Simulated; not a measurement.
# B2C4N2Hg2Er, LDA: a self-consistent calculation at fixed positions

Program: an electronic-structure code (development build), plane waves with its own PAW datasets. The cell is a stack of two films. It was generated, and needn't be a real material.

## Input

Lengths are in Å, energies in eV and positions fractional. Keys for the starting density, mixing and convergence are left out.

```yaml
crystal:
  lattice:
    - [3.040269, -0.021788, 0.01194]
    - [0.030573, -4.241475, 0.018856]
    - [0.037717, -0.042447, 9.481477]
  atoms:
    - { symbol: B, position: [0.111276, 0.850515, 0.138806] }
    - { symbol: B, position: [0.126378, 0.843259, 0.336329] }
    - { symbol: C, position: [0.621391, 0.564338, 0.146012] }
    - { symbol: C, position: [0.624454, 0.574641, 0.333965] }
    - { symbol: C, position: [0.615799, 0.350143, 0.051083] }
    - { symbol: C, position: [0.618815, 0.351359, 0.242738] }
    - { symbol: "N", position: [0.107143, 0.098941, 0.047403] }
    - { symbol: "N", position: [0.120782, 0.088541, 0.23718] }
    - { symbol: Hg, position: [0.287704, 0.964776, 0.879318] }
    - { symbol: Hg, position: [0.312873, 0.975414, 0.497391] }
    - { symbol: Er, position: [0.803558, 0.481386, 0.68564] }
kpoints:
  mp_grid: { grid: [6, 4, 2], shift: [0.5, 0.0, 0.5] }
magnetization:
  spin_polarized: true
scf:
  occupations: { method: fermi_dirac }
hamiltonian:
  pseudopotentials: { kind: paw }
  xc: lda
basis:
  ecutwfc: 420
```

## Result

- Free energy: -40907.6466 eV per cell, -3718.8770 eV per atom (its zero depends on the PAW datasets)
- Energy extrapolated to zero smearing: -40907.4108 eV per cell
- Valence electrons: 94
- k-points at the start of the run: 24
- Spin: collinear
- Total spin moment of the cell: about 2.3 μB

Electrons near each atom are the smooth valence density's integral over a sphere (radii in Å: B 1.15, C 1.06, N 1.02, Hg 1.40, Er 1.40). The spheres may overlap, only waves up to 11 Å⁻¹ are summed, and the values aren't ionic charges. The spin moments are the program's own, from other spheres that don't overlap.

| Atom | Electrons | Spin moment, μB |
|---|---|---|
| B 1 | 4.59 | 0.00 |
| B 2 | 4.53 | 0.00 |
| C 3 | 5.10 | 0.00 |
| C 4 | 4.34 | 0.00 |
| C 5 | 4.20 | 0.00 |
| C 6 | 4.93 | 0.00 |
| N 7 | 5.46 | 0.00 |
| N 8 | 5.42 | 0.00 |
| Hg 9 | 19.21 | 0.00 |
| Hg 10 | 19.13 | 0.00 |
| Er 11 | 20.06 | 2.32 |

Long-wave Fourier components of the smooth valence density, as its integral over the cell times exp(-iG·r), in electrons:

| h k l | d, Å | Re | Im |
|---|---|---|---|
| 0 0 1 | 9.481 | -3.95 | 10.1 |
| 0 0 2 | 4.740 | -0.42 | -1.97 |
| 0 1 0 | 4.241 | 13.2 | 0.35 |
| 0 1 1 | 3.884 | 2.16 | -8.48 |
| 0 1 -1 | 3.859 | 5.47 | 1.39 |
| 0 1 2 | 3.175 | 17.7 | 25.2 |
| 0 0 3 | 3.160 | -4.49 | 3.20 |
| 0 1 -2 | 3.147 | 31.3 | -20.6 |
| 1 0 0 | 3.040 | -2.68 | -10.0 |
| 1 0 1 | 2.901 | -2.43 | -0.60 |
| 1 0 -1 | 2.888 | 5.69 | -5.63 |
| 1 0 2 | 2.568 | 12.8 | -25.6 |
| 1 0 -2 | 2.550 | -25.7 | -12.8 |
| 0 1 3 | 2.545 | -29.8 | 6.84 |

This state isn't known to be the ground state. An open f shell has many self-consistent states, and a run often ends in a higher one.
